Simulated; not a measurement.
# F6Cs2Cu, revPBE +U: a self-consistent calculation at fixed positions

Program: an electronic-structure code (development build), plane waves with its own PAW datasets. The cell is a known structure type with other elements put in, at an estimated volume. It was generated, and needn't be a real material.

## Input

Lengths are in Å, energies in eV and positions fractional. Keys for the starting density, mixing and convergence are left out.

```yaml
crystal:
  lattice:
    - [0.0, 4.347623, 4.347623]
    - [4.347623, 0.0, 4.347623]
    - [4.347623, 4.347623, 0.0]
  atoms:
    - { symbol: F, position: [0.805, 0.195, 0.195] }
    - { symbol: F, position: [0.195, 0.805, 0.195] }
    - { symbol: F, position: [0.195, 0.805, 0.805] }
    - { symbol: F, position: [0.805, 0.195, 0.805] }
    - { symbol: F, position: [0.195, 0.195, 0.805] }
    - { symbol: F, position: [0.805, 0.805, 0.195] }
    - { symbol: Cs, position: [0.25, 0.25, 0.25] }
    - { symbol: Cs, position: [0.75, 0.75, 0.75] }
    - { symbol: Cu, position: [0.0, 0.0, 0.0] }
kpoints:
  mp_grid: { grid: [4, 4, 4], shift: [0.0, 0.0, 0.0] }
magnetization:
  spin_polarized: true
  magnetic_field: 10.32
scf:
  occupations: { method: fermi_dirac }
hamiltonian:
  pseudopotentials: { kind: paw }
  xc: revpbe
  hubbard:
    projectors: all-electron-ortho-atomic
    sites: [{ species: Cu, l: d, u_eff: 2.9 }]
basis:
  ecutwfc: 420
```

## Result

- Free energy: -22841.2589 eV per cell, -2537.9177 eV per atom (its zero depends on the PAW datasets)
- Energy extrapolated to zero smearing: -22841.1924 eV per cell
- Valence electrons: 79
- k-points at the start of the run: 8
- Spin: collinear
- Total spin moment of the cell: about 1.0 μB

Electrons near each atom are the smooth valence density's integral over a sphere (radii in Å: F 0.96, Cs 1.40, Cu 1.40). The spheres may overlap, only waves up to 11 Å⁻¹ are summed, and the values aren't ionic charges. The spin moments are the program's own, from other spheres that don't overlap.

| Atom | Electrons | Spin moment, μB |
|---|---|---|
| F 1 | 6.76 | 0.06 |
| F 2 | 6.76 | 0.06 |
| F 3 | 6.76 | 0.06 |
| F 4 | 6.76 | 0.06 |
| F 5 | 6.76 | 0.06 |
| F 6 | 6.76 | 0.06 |
| Cs 7 | 6.75 | 0.00 |
| Cs 8 | 6.75 | 0.00 |
| Cu 9 | 22.93 | 0.58 |

Eigenvalues of the Hubbard occupation matrices (spin up; spin down):

- Cu 9 3d: 0.83 0.83 0.99 0.99 0.99; 0.56 0.56 0.99 0.99 0.99

Long-wave Fourier components of the smooth valence density, as its integral over the cell times exp(-iG·r), in electrons:

| h k l | d, Å | Re | Im |
|---|---|---|---|
| 0 0 1 | 5.020 | 29.9 | 0.00 |
| 0 1 0 | 5.020 | 29.9 | 0.00 |
| 1 0 0 | 5.020 | 29.9 | 0.00 |
| 1 1 1 | 5.020 | 29.9 | 0.00 |
| 0 1 1 | 4.348 | 21.3 | 0.00 |
| 1 0 1 | 4.348 | 21.3 | 0.00 |
| 1 1 0 | 4.348 | 21.3 | 0.00 |
| 0 1 -1 | 3.074 | 14.6 | 0.00 |
| 1 0 -1 | 3.074 | 14.6 | 0.00 |
| 1 1 2 | 3.074 | 14.6 | 0.00 |
| 1 -1 0 | 3.074 | 14.6 | 0.00 |
| 1 2 1 | 3.074 | 14.6 | 0.00 |
| 2 1 1 | 3.074 | 14.6 | 0.00 |
| 0 1 2 | 2.622 | 11.4 | 0.00 |

This state isn't known to be the ground state.
